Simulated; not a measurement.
# Ag4YS4PCl2, r2SCAN: a self-consistent calculation at fixed positions

Program: an electronic-structure code (development build), plane waves with its own PAW datasets. The cell is a crystal's, with a point defect. It was generated, and needn't be a real material.

## Input

Lengths are in Å, energies in eV and positions fractional. Keys for the starting density, mixing and convergence are left out.

```yaml
crystal:
  lattice:
    - [-7.346498, 0.061427, 0.085436]
    - [-0.072345, -0.083216, 6.321326]
    - [-0.082284, 5.50592, 3.086891]
  atoms:
    - { symbol: Ag, position: [0.499908, 0.407863, 0.996287] }
    - { symbol: Ag, position: [0.775914, 0.690784, 0.368349] }
    - { symbol: Ag, position: [0.226731, 0.059438, 0.630195] }
    - { symbol: Ag, position: [0.22149, 0.693959, 0.366432] }
    - { symbol: "Y", position: [0.782239, 0.064811, 0.618416] }
    - { symbol: S, position: [0.0047, 0.393906, 0.708963] }
    - { symbol: S, position: [0.009856, 0.120509, 0.296343] }
    - { symbol: P, position: [0.001051, 0.449975, 0.005131] }
    - { symbol: S, position: [0.222724, 0.645652, 0.996769] }
    - { symbol: S, position: [0.778304, 0.652417, 0.002813] }
    - { symbol: Cl, position: [0.49702, 0.94365, 0.344558] }
    - { symbol: Cl, position: [0.495864, 0.291454, 0.65433] }
kpoints:
  mp_grid: { grid: [3, 3, 3], shift: [0.0, 0.5, 0.0] }
magnetization:
  spin_polarized: false
scf:
  occupations: { method: fermi_dirac }
  lower_state_search: "off"
hamiltonian:
  pseudopotentials: { kind: paw }
  xc: r2scan
basis:
  ecutwfc: 500
```

## Result

- Free energy: -40830.6776 eV per cell, -3402.5565 eV per atom (its zero depends on the PAW datasets)
- Energy extrapolated to zero smearing: -40830.5943 eV per cell
- Valence electrons: 130
- k-points at the start of the run: 14
- Spin: not polarised

Electrons near each atom are the smooth valence density's integral over a sphere (radii in Å: Ag 1.40, Y 1.40, S 1.32, P 1.39, Cl 1.28). The spheres may overlap, only waves up to 11 Å⁻¹ are summed, and the values aren't ionic charges.

| Atom | Electrons |
|---|---|
| Ag 1 | 17.98 |
| Ag 2 | 18.03 |
| Ag 3 | 18.03 |
| Ag 4 | 17.98 |
| Y 5 | 8.93 |
| S 6 | 5.51 |
| S 7 | 5.65 |
| P 8 | 5.62 |
| S 9 | 5.57 |
| S 10 | 5.65 |
| Cl 11 | 6.26 |
| Cl 12 | 6.30 |

Long-wave Fourier components of the smooth valence density, as its integral over the cell times exp(-iG·r), in electrons:

| h k l | d, Å | Re | Im |
|---|---|---|---|
| 1 0 0 | 7.344 | -3.18 | -9.02 |
| 0 1 0 | 5.554 | -7.89 | 9.46 |
| 0 0 1 | 5.545 | -19.3 | -6.52 |
| 0 1 1 | 5.428 | 2.40 | -0.83 |
| 1 0 1 | 4.463 | -7.62 | 3.57 |
| 1 1 0 | 4.456 | 4.09 | 2.09 |
| 1 1 1 | 4.426 | 15.8 | 12.5 |
| 1 -1 0 | 4.405 | 10.5 | -18.0 |
| 1 0 -1 | 4.390 | -20.1 | 6.90 |
| 1 -1 -1 | 4.307 | 1.52 | -6.15 |
| 2 0 0 | 3.672 | -20.6 | -2.21 |
| 0 1 -1 | 3.229 | -51.4 | -23.7 |
| 0 2 1 | 3.159 | 0.11 | 45.7 |
| 0 1 2 | 3.154 | -51.7 | -21.9 |

This state isn't known to be the ground state.
